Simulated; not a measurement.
# Ge2Zn2Na4H8, a composed functional: a self-consistent calculation at fixed positions

Program: an electronic-structure code (development build), plane waves with its own PAW datasets. The cell is a known structure type with other elements put in, at an estimated volume. It was generated, and needn't be a real material.

## Input

Lengths are in Å, energies in eV and positions fractional. Keys for the starting density, mixing and convergence are left out.

```yaml
crystal:
  lattice:
    - [7.14144, 0.0, 0.0]
    - [0.0, 5.57249, 0.0]
    - [0.00613, 0.0, 5.318918]
  atoms:
    - { symbol: Ge, position: [0.2471, 0.68457, 0.0045] }
    - { symbol: Ge, position: [0.7471, 0.31543, 0.5045] }
    - { symbol: Zn, position: [0.0, 0.18611, 0.0] }
    - { symbol: Zn, position: [0.5, 0.81389, 0.5] }
    - { symbol: Na, position: [0.2504, 0.3202, 0.4891] }
    - { symbol: Na, position: [0.7504, 0.6798, 0.9891] }
    - { symbol: Na, position: [0.9953, 0.8197, 0.4915] }
    - { symbol: Na, position: [0.4953, 0.1803, 0.9915] }
    - { symbol: H, position: [0.222, 0.3841, 0.9235] }
    - { symbol: H, position: [0.722, 0.6159, 0.4235] }
    - { symbol: H, position: [0.2741, 0.7067, 0.33] }
    - { symbol: H, position: [0.7741, 0.2933, 0.83] }
    - { symbol: H, position: [0.0473, 0.8465, 0.9205] }
    - { symbol: H, position: [0.5473, 0.1535, 0.4205] }
    - { symbol: H, position: [0.4515, 0.7933, 0.8629] }
    - { symbol: H, position: [0.9515, 0.2067, 0.3629] }
kpoints:
  mp_grid: { grid: [3, 3, 4], shift: [0.5, 0.0, 0.5] }
magnetization:
  spin_polarized: false
scf:
  occupations: { method: gaussian, width: 0.0265 }
  lower_state_search: "off"
hamiltonian:
  pseudopotentials: { kind: paw }
  xc:
    exchange: { pbe: { weight: 1.0, kappa: 1.23, mu: 0.2108 } }
    correlation: lyp
total_charge: -1
basis:
  ecutwfc: 420
```

## Result

- Free energy: -21294.5423 eV per cell, -1330.9089 eV per atom (its zero depends on the PAW datasets)
- Energy extrapolated to zero smearing: -21294.5417 eV per cell
- Valence electrons: 97
- k-points at the start of the run: 12
- Spin: not polarised

Electrons near each atom are the smooth valence density's integral over a sphere (radii in Å: Ge 1.40, Zn 1.40, Na 1.40, H 0.66). The spheres may overlap, only waves up to 11 Å⁻¹ are summed, and the values aren't ionic charges.

| Atom | Electrons |
|---|---|
| Ge 1 | 13.18 |
| Ge 2 | 13.18 |
| Zn 3 | 11.29 |
| Zn 4 | 11.29 |
| Na 5 | 8.33 |
| Na 6 | 8.33 |
| Na 7 | 8.33 |
| Na 8 | 8.33 |
| H 9 | 0.67 |
| H 10 | 0.67 |
| H 11 | 0.67 |
| H 12 | 0.67 |
| H 13 | 0.66 |
| H 14 | 0.66 |
| H 15 | 0.67 |
| H 16 | 0.67 |

Long-wave Fourier components of the smooth valence density, as its integral over the cell times exp(-iG·r), in electrons:

| h k l | d, Å | Re | Im |
|---|---|---|---|
| 0 1 0 | 5.572 | -1.82 | 0.00 |
| 1 1 0 | 4.393 | 8.46 | -5.09 |
| 1 -1 0 | 4.393 | -8.46 | 5.09 |
| 1 0 1 | 4.268 | 4.39 | -10.6 |
| 1 0 -1 | 4.263 | 7.85 | -8.76 |
| 0 1 1 | 3.848 | 0.33 | 2.92 |
| 0 1 -1 | 3.848 | -0.33 | 2.92 |
| 2 0 0 | 3.571 | -3.09 | 0.05 |
| 1 1 1 | 3.388 | 1.91 | 2.34 |
| 1 -1 1 | 3.388 | 1.91 | 2.34 |
| 1 1 -1 | 3.386 | 0.63 | 2.95 |
| 1 -1 -1 | 3.386 | 0.63 | 2.95 |
| 2 1 0 | 3.006 | 28.1 | 0.65 |
| 2 -1 0 | 3.006 | 28.1 | 0.65 |

This state isn't known to be the ground state.
